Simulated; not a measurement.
# Na4S6Si2, r2SCAN: a self-consistent calculation at fixed positions

Program: an electronic-structure code (development build), plane waves with its own PAW datasets. The cell is a known structure type with other elements put in, at an estimated volume. It was generated, and needn't be a real material.

## Input

Lengths are in Å, energies in eV and positions fractional. Keys for the starting density, mixing and convergence are left out.

```yaml
crystal:
  lattice:
    - [0.0, 6.170698, 0.0]
    - [5.946849, -3.085349, 0.0]
    - [-1.014425, 3.085349, -7.005127]
  atoms:
    - { symbol: Na, position: [0.5803, 0.79896, 0.63836] }
    - { symbol: Na, position: [0.4197, 0.20104, 0.36164] }
    - { symbol: Na, position: [0.80583, 0.42356, 0.8119] }
    - { symbol: Na, position: [0.19417, 0.57644, 0.1881] }
    - { symbol: S, position: [0.1122, 0.8323, 0.6079] }
    - { symbol: S, position: [0.8878, 0.1677, 0.3921] }
    - { symbol: S, position: [0.2874, 0.3531, 0.7783] }
    - { symbol: S, position: [0.7126, 0.6469, 0.2217] }
    - { symbol: S, position: [0.2346, 0.0, 0.0] }
    - { symbol: S, position: [0.7654, 0.0, 0.0] }
    - { symbol: Si, position: [0.1155, 0.0527, 0.8217] }
    - { symbol: Si, position: [0.8845, 0.9473, 0.1783] }
kpoints:
  mp_grid: { grid: [4, 3, 3], shift: [0.5, 0.0, 0.5] }
magnetization:
  spin_polarized: false
scf:
  occupations: { method: fermi_dirac }
  lower_state_search: "off"
hamiltonian:
  pseudopotentials: { kind: paw }
  xc: r2scan
basis:
  ecutwfc: 500
```

## Result

- Free energy: -12676.6924 eV per cell, -1056.3910 eV per atom (its zero depends on the PAW datasets)
- Energy extrapolated to zero smearing: -12676.6924 eV per cell
- Valence electrons: 80
- k-points at the start of the run: 18
- Spin: not polarised

Electrons near each atom are the smooth valence density's integral over a sphere (radii in Å: Na 1.40, S 1.32, Si 1.40). The spheres may overlap, only waves up to 11 Å⁻¹ are summed, and the values aren't ionic charges.

| Atom | Electrons |
|---|---|
| Na 1 | 8.18 |
| Na 2 | 8.18 |
| Na 3 | 8.15 |
| Na 4 | 8.15 |
| S 5 | 5.70 |
| S 6 | 5.70 |
| S 7 | 5.71 |
| S 8 | 5.71 |
| S 9 | 5.91 |
| S 10 | 5.91 |
| Si 11 | 5.66 |
| Si 12 | 5.66 |

Long-wave Fourier components of the smooth valence density, as the integral over the cell of the density times exp(-iG·r), in electrons:

| h k l | d, Å | Re | Im |
|---|---|---|---|
| 0 0 1 | 7.005 | 2.32 | 0.00 |
| 0 1 0 | 5.886 | 4.59 | 0.00 |
| 1 0 0 | 5.210 | 1.44 | 0.00 |
| 1 -1 1 | 5.210 | 1.44 | 0.00 |
| 1 0 1 | 4.981 | 3.79 | 0.00 |
| 1 -1 0 | 4.981 | 3.79 | 0.00 |
| 0 1 -1 | 4.862 | -0.71 | 0.00 |
| 0 1 1 | 4.218 | -3.72 | 0.00 |
| 1 0 -1 | 3.673 | 12.9 | 0.00 |
| 1 -1 2 | 3.673 | 12.9 | 0.00 |
| 0 0 2 | 3.503 | -12.1 | 0.00 |
| 1 0 2 | 3.439 | -2.68 | 0.00 |
| 1 -1 -1 | 3.439 | -2.68 | 0.00 |
| 1 1 0 | 3.313 | -4.49 | 0.00 |

This state isn't known to be the ground state.
